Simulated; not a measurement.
# F6Mo2, r2SCAN with spin-orbit coupling: a self-consistent calculation at fixed positions

Program: an electronic-structure code (development build), plane waves with its own PAW datasets. The cell is strained, with displaced atoms. It was generated, and needn't be a real material.

## Input

Lengths are in Å, energies in eV and positions fractional. Keys for the starting density, mixing and convergence are left out.

```yaml
crystal:
  lattice:
    - [2.39636, -4.663024, 0.027668]
    - [2.395441, -1.681931, -4.315523]
    - [5.612725, -0.031108, -0.019981]
  atoms:
    - { symbol: F, position: [0.38079, 0.748852, 0.770128] }
    - { symbol: F, position: [0.119297, 0.377584, 0.741069] }
    - { symbol: F, position: [0.707245, 0.122118, 0.767282] }
    - { symbol: F, position: [0.607945, 0.280154, 0.220913] }
    - { symbol: F, position: [0.861681, 0.620868, 0.268102] }
    - { symbol: F, position: [0.257888, 0.888292, 0.244052] }
    - { symbol: Mo, position: [0.97117, 0.995533, 0.025047], spin: 2, spin_axis: [0.99998, -0.00554, -0.00356] }
    - { symbol: Mo, position: [0.492501, 0.487726, 0.513903], spin: -2, spin_axis: [0.99998, -0.00554, -0.00356] }
kpoints:
  mp_grid: { grid: [4, 4, 4], shift: [0.5, 0.0, 0.5] }
magnetization:
  noncollinear: true
  spin_orbit: true
scf:
  occupations: { method: gaussian, width: 0.029 }
hamiltonian:
  pseudopotentials: { kind: paw_fr }
  xc: r2scan
basis:
  ecutwfc: 500
```

## Result

- Free energy: -14784.9579 eV per cell, -1848.1197 eV per atom (its zero depends on the PAW datasets)
- Energy extrapolated to zero smearing: -14784.9579 eV per cell
- Valence electrons: 70
- k-points at the start of the run: 64
- Spin: spinor wavefunctions
- Total spin moment of the cell: about (0.0, 0.0, 0.0) μB

Electrons near each atom are the smooth valence density's integral over a sphere (radii in Å: F 0.96, Mo 1.40). The spheres may overlap, only waves up to 11 Å⁻¹ are summed, and the values aren't ionic charges. The spin moments are the program's own, under a smooth weight round each atom that overlaps its neighbours', so an atom can show some of a neighbour's spin and they needn't add up to the total.

| Atom | Electrons | Spin moment (x, y, z), μB |
|---|---|---|
| F 1 | 6.74 | 0.01, 0.00, 0.00 |
| F 2 | 6.78 | -0.08, 0.00, 0.00 |
| F 3 | 6.79 | -0.10, 0.00, 0.00 |
| F 4 | 6.80 | 0.07, 0.00, 0.00 |
| F 5 | 6.81 | 0.03, 0.00, 0.00 |
| F 6 | 6.76 | 0.01, 0.00, 0.00 |
| Mo 7 | 12.67 | 2.01, -0.01, -0.01 |
| Mo 8 | 12.79 | -2.01, 0.01, 0.01 |

Long-wave Fourier components of the smooth valence density, as the integral over the cell of the density times exp(-iG·r), in electrons:

| h k l | d, Å | Re | Im |
|---|---|---|---|
| 0 0 1 | 4.738 | 1.72 | -0.64 |
| 1 0 0 | 4.349 | -3.00 | 1.24 |
| 0 1 0 | 4.320 | -0.95 | -0.69 |
| 1 1 1 | 4.304 | 0.42 | -0.53 |
| 1 0 1 | 3.834 | 20.8 | -0.40 |
| 0 1 1 | 3.830 | 24.1 | -1.35 |
| 1 1 0 | 3.813 | 21.4 | 2.25 |
| 1 0 -1 | 2.808 | 7.67 | 4.05 |
| 0 1 -1 | 2.794 | 11.0 | 1.05 |
| 1 1 2 | 2.792 | 12.6 | -1.08 |
| 1 -1 0 | 2.634 | -0.35 | -1.05 |
| 2 1 1 | 2.621 | -0.63 | 0.69 |
| 1 2 1 | 2.607 | -2.85 | 1.80 |
| 0 1 2 | 2.412 | -2.65 | -0.71 |

This state isn't known to be the ground state.
